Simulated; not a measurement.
# K2Rb2Br6Cl, a composed functional: a self-consistent calculation at fixed positions

Program: an electronic-structure code (development build), plane waves with its own PAW datasets. The cell is a crystal's, with a point defect. It was generated, and needn't be a real material.

## Input

Lengths are in Å, energies in eV and positions fractional. Keys for the starting density, mixing and convergence are left out.

```yaml
crystal:
  lattice:
    - [7.948551, 0.071014, 0.024961]
    - [-3.912775, 6.717354, 0.143076]
    - [0.02116, 0.15227, 6.806348]
  atoms:
    - { symbol: K, position: [0.001138, 0.986604, 0.000566] }
    - { symbol: K, position: [0.995527, 0.984247, 0.476067] }
    - { symbol: Rb, position: [0.347194, 0.628267, 0.747679] }
    - { symbol: Rb, position: [0.659933, 0.332313, 0.219752] }
    - { symbol: Br, position: [0.193101, 0.347528, 0.252968] }
    - { symbol: Br, position: [0.882989, 0.204821, 0.738604] }
    - { symbol: Br, position: [0.67102, 0.812827, 0.267631] }
    - { symbol: Br, position: [0.80872, 0.634947, 0.736329] }
    - { symbol: Br, position: [0.196082, 0.845855, 0.273566] }
    - { symbol: Br, position: [0.304635, 0.118045, 0.770031] }
    - { symbol: Cl, position: [0.336469, 0.638922, 0.217748] }
kpoints:
  mp_grid: { grid: [3, 3, 3], shift: [0.0, 0.0, 0.5] }
magnetization:
  spin_polarized: false
scf:
  occupations: { method: fermi_dirac, width: 0.0276 }
  lower_state_search: "off"
hamiltonian:
  pseudopotentials: { kind: paw }
  xc: { exchange: { slater: 0.53, b88: 0.47 }, correlation: pbesol }
basis:
  ecutwfc: 420
```

## Result

- Free energy: -26858.9425 eV per cell, -2441.7220 eV per atom (its zero depends on the PAW datasets)
- Energy extrapolated to zero smearing: -26858.9321 eV per cell
- Valence electrons: 85
- k-points at the start of the run: 14
- Spin: not polarised

Electrons near each atom are the smooth valence density's integral over a sphere (radii in Å: K 1.40, Rb 1.40, Br 1.40, Cl 1.28). The spheres may overlap, only waves up to 11 Å⁻¹ are summed, and the values aren't ionic charges.

| Atom | Electrons |
|---|---|
| K 1 | 8.06 |
| K 2 | 8.07 |
| Rb 3 | 7.42 |
| Rb 4 | 7.41 |
| Br 5 | 6.41 |
| Br 6 | 6.06 |
| Br 7 | 6.17 |
| Br 8 | 6.06 |
| Br 9 | 6.13 |
| Br 10 | 6.10 |
| Cl 11 | 6.53 |

Long-wave Fourier components of the smooth valence density, as its integral over the cell times exp(-iG·r), in electrons:

| h k l | d, Å | Re | Im |
|---|---|---|---|
| 1 0 0 | 6.902 | 10.1 | -6.57 |
| 0 0 1 | 6.801 | 0.74 | -6.15 |
| 1 -1 0 | 6.795 | 14.7 | 4.11 |
| 0 1 0 | 6.747 | 7.37 | 5.14 |
| 1 0 1 | 4.914 | -3.96 | 3.22 |
| 0 1 1 | 4.902 | 2.39 | -1.12 |
| 1 -1 -1 | 4.851 | -2.10 | -2.15 |
| 1 0 -1 | 4.778 | 0.52 | -5.21 |
| 1 -1 1 | 4.764 | 1.02 | 0.65 |
| 0 1 -1 | 4.685 | -4.25 | -2.54 |
| 2 -1 0 | 3.974 | 19.0 | -0.68 |
| 1 1 0 | 3.945 | 19.4 | -3.15 |
| 1 -2 0 | 3.885 | 17.6 | -9.09 |
| 1 1 1 | 3.477 | 6.13 | -4.64 |

This state isn't known to be the ground state.
